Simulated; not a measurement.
# Al12N8H4La2Co2, r2SCAN +U: a self-consistent calculation at fixed positions

Program: an electronic-structure code (development build), plane waves with its own PAW datasets. The cell is a stack of two films. It was generated, and needn't be a real material.

## Input

Lengths are in Å, energies in eV and positions fractional. Keys for the starting density, mixing and convergence are left out.

```yaml
crystal:
  lattice:
    - [3.516531, 0.095637, -0.100815]
    - [-0.236875, -8.403735, -0.087772]
    - [-0.356633, 0.12536, 12.425145]
  atoms:
    - { symbol: Al, position: [0.722811, 0.84821, 0.179724] }
    - { symbol: Al, position: [0.214245, 0.13769, 0.150613] }
    - { symbol: Al, position: [0.211083, 0.63817, 0.015398] }
    - { symbol: Al, position: [0.714349, 0.350888, 0.317645] }
    - { symbol: "N", position: [0.706277, 0.190214, 0.069855] }
    - { symbol: "N", position: [0.206404, 0.789627, 0.26248] }
    - { symbol: "N", position: [0.208484, 0.29528, 0.234821] }
    - { symbol: "N", position: [0.713387, 0.692286, 0.095674] }
    - { symbol: "N", position: [0.711999, 0.043097, 0.230851] }
    - { symbol: "N", position: [0.209809, 0.937586, 0.101966] }
    - { symbol: "N", position: [0.209136, 0.438627, 0.067713] }
    - { symbol: "N", position: [0.707975, 0.544268, 0.265345] }
    - { symbol: H, position: [0.714657, 0.079864, 0.299479] }
    - { symbol: H, position: [0.22132, 0.904967, 0.032541] }
    - { symbol: H, position: [0.213277, 0.402571, 0.136069] }
    - { symbol: H, position: [0.711145, 0.581565, 0.199795] }
    - { symbol: La, position: [0.925605, 0.916204, 0.674679] }
    - { symbol: La, position: [0.924432, 0.418278, 0.806947] }
    - { symbol: Al, position: [0.927686, 0.671226, 0.442861] }
    - { symbol: Al, position: [0.913972, 0.170006, 0.442183] }
    - { symbol: Al, position: [0.422637, 0.915969, 0.45536] }
    - { symbol: Al, position: [0.418753, 0.419727, 0.427471] }
    - { symbol: Co, position: [0.919387, 0.918937, 0.92494] }
    - { symbol: Co, position: [0.92485, 0.420546, 0.551995] }
    - { symbol: Al, position: [0.421914, 0.735173, 0.864501] }
    - { symbol: Al, position: [0.422711, 0.110811, 0.861845] }
    - { symbol: Al, position: [0.421349, 0.228836, 0.617633] }
    - { symbol: Al, position: [0.417018, 0.608019, 0.618651] }
kpoints:
  mp_grid: { grid: [5, 2, 2], shift: [0.0, 0.5, 0.0] }
magnetization:
  spin_polarized: false
scf:
  occupations: { method: fermi_dirac, width: 0.1369 }
  lower_state_search: "off"
hamiltonian:
  pseudopotentials: { kind: paw }
  xc: r2scan
  hubbard:
    projectors: all-electron-ortho-atomic
    sites: [{ species: Co, l: d, u_eff: 5.12 }]
basis:
  ecutwfc: 500
```

## Result

- Free energy: -32395.3874 eV per cell, -1156.9781 eV per atom (its zero depends on the PAW datasets)
- Energy extrapolated to zero smearing: -32394.9772 eV per cell
- Valence electrons: 136
- k-points at the start of the run: 10
- Spin: not polarised

Electrons near each atom are the smooth valence density's integral over a sphere (radii in Å: Al 1.40, N 1.02, H 0.66, La 1.40, Co 1.39). The spheres may overlap, only waves up to 11 Å⁻¹ are summed, and the values aren't ionic charges.

| Atom | Electrons |
|---|---|
| Al 1 | 4.03 |
| Al 2 | 3.87 |
| Al 3 | 2.93 |
| Al 4 | 3.47 |
| N 5 | 4.46 |
| N 6 | 4.49 |
| N 7 | 4.96 |
| N 8 | 4.96 |
| N 9 | 5.30 |
| N 10 | 5.33 |
| N 11 | 5.00 |
| N 12 | 5.14 |
| H 13 | 1.26 |
| H 14 | 1.27 |
| H 15 | 1.23 |
| H 16 | 1.28 |
| La 17 | 8.30 |
| La 18 | 8.24 |
| Al 19 | 2.02 |
| Al 20 | 2.30 |
| Al 21 | 1.93 |
| Al 22 | 2.72 |
| Co 23 | 16.70 |
| Co 24 | 17.22 |
| Al 25 | 2.33 |
| Al 26 | 1.94 |
| Al 27 | 2.09 |
| Al 28 | 2.12 |

Eigenvalues of the Hubbard occupation matrices (for one spin):

- Co 23 3d: 0.31 0.86 0.93 0.94 0.96
- Co 24 3d: 0.75 0.78 0.84 0.86 0.90

Long-wave Fourier components of the smooth valence density, as its integral over the cell times exp(-iG·r), in electrons:

| h k l | d, Å | Re | Im |
|---|---|---|---|
| 0 0 1 | 12.407 | 10.4 | -4.02 |
| 0 1 0 | 8.393 | -0.31 | 0.42 |
| 0 1 -1 | 7.027 | 23.9 | 11.8 |
| 0 1 1 | 6.879 | 20.6 | 13.7 |
| 0 0 2 | 6.204 | 5.18 | -12.7 |
| 0 1 -2 | 5.044 | 2.39 | -8.85 |
| 0 1 2 | 4.935 | -9.05 | 7.75 |
| 0 2 0 | 4.196 | 19.6 | 32.6 |
| 0 0 3 | 4.136 | -8.85 | 21.5 |
| 0 2 -1 | 4.003 | 15.2 | -11.6 |
| 0 2 1 | 3.948 | -17.0 | 8.23 |
| 0 1 -3 | 3.744 | 14.2 | 5.63 |
| 0 1 3 | 3.677 | 9.74 | 12.0 |
| 0 2 -2 | 3.513 | 7.78 | 9.46 |

This state isn't known to be the ground state.
